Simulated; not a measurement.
# Sb4As2S4, r2SCAN: a self-consistent calculation at fixed positions

Program: an electronic-structure code (development build), plane waves with its own PAW datasets. The cell is strained, with displaced atoms. It was generated, and needn't be a real material.

## Input

Lengths are in Å, energies in eV and positions fractional. Keys for the starting density, mixing and convergence are left out.

```yaml
crystal:
  lattice:
    - [0.040291, 3.925882, -0.012473]
    - [5.520564, -1.908239, 0.081214]
    - [-0.186048, 1.998053, -11.289559]
  atoms:
    - { symbol: Sb, position: [0.028231, 0.717195, 0.819368] }
    - { symbol: Sb, position: [0.120359, 0.305247, 0.173343] }
    - { symbol: Sb, position: [0.863299, 0.216982, 0.585067] }
    - { symbol: Sb, position: [0.097612, 0.773317, 0.430617] }
    - { symbol: As, position: [0.436499, 0.795816, 0.987274] }
    - { symbol: As, position: [0.605488, 0.241222, 0.0462] }
    - { symbol: S, position: [0.230262, 0.196017, 0.775549] }
    - { symbol: S, position: [0.623381, 0.771003, 0.222381] }
    - { symbol: S, position: [0.677716, 0.795246, 0.560902] }
    - { symbol: S, position: [0.414898, 0.23589, 0.420354] }
kpoints:
  mp_grid: { grid: [5, 3, 2], shift: [0.5, 0.5, 0.5] }
magnetization:
  spin_polarized: false
scf:
  occupations: { method: fermi_dirac, width: 0.0227 }
  lower_state_search: "off"
hamiltonian:
  pseudopotentials: { kind: paw }
  xc: r2scan
basis:
  ecutwfc: 500
```

## Result

- Free energy: -39345.8235 eV per cell, -3934.5824 eV per atom (its zero depends on the PAW datasets)
- Energy extrapolated to zero smearing: -39345.8230 eV per cell
- Valence electrons: 114
- k-points at the start of the run: 15
- Spin: not polarised

Electrons near each atom are the smooth valence density's integral over a sphere (radii in Å: Sb 1.40, As 1.40, S 1.32). The spheres may overlap, only waves up to 11 Å⁻¹ are summed, and the values aren't ionic charges.

| Atom | Electrons |
|---|---|
| Sb 1 | 12.92 |
| Sb 2 | 13.12 |
| Sb 3 | 13.00 |
| Sb 4 | 13.33 |
| As 5 | 13.90 |
| As 6 | 14.27 |
| S 7 | 5.14 |
| S 8 | 5.11 |
| S 9 | 5.81 |
| S 10 | 5.29 |

Long-wave Fourier components of the smooth valence density, as its integral over the cell times exp(-iG·r), in electrons:

| h k l | d, Å | Re | Im |
|---|---|---|---|
| 0 0 1 | 11.279 | 7.47 | -2.08 |
| 0 0 2 | 5.640 | 19.6 | -6.50 |
| 0 1 0 | 5.537 | 5.91 | 0.13 |
| 0 1 -1 | 5.035 | 5.83 | -4.06 |
| 0 1 1 | 4.909 | -12.7 | 2.23 |
| 0 1 -2 | 4.016 | 42.4 | 1.96 |
| 0 1 2 | 3.890 | -24.8 | 3.00 |
| 0 0 3 | 3.760 | -9.31 | -7.36 |
| 1 0 0 | 3.676 | 6.66 | -4.00 |
| 1 0 1 | 3.671 | -25.7 | 3.42 |
| 1 -1 1 | 3.638 | -0.33 | -2.08 |
| 1 -1 0 | 3.619 | -15.6 | 0.25 |
| 1 0 -1 | 3.343 | -15.2 | -11.2 |
| 1 0 2 | 3.331 | -3.84 | 12.8 |

This state isn't known to be the ground state.
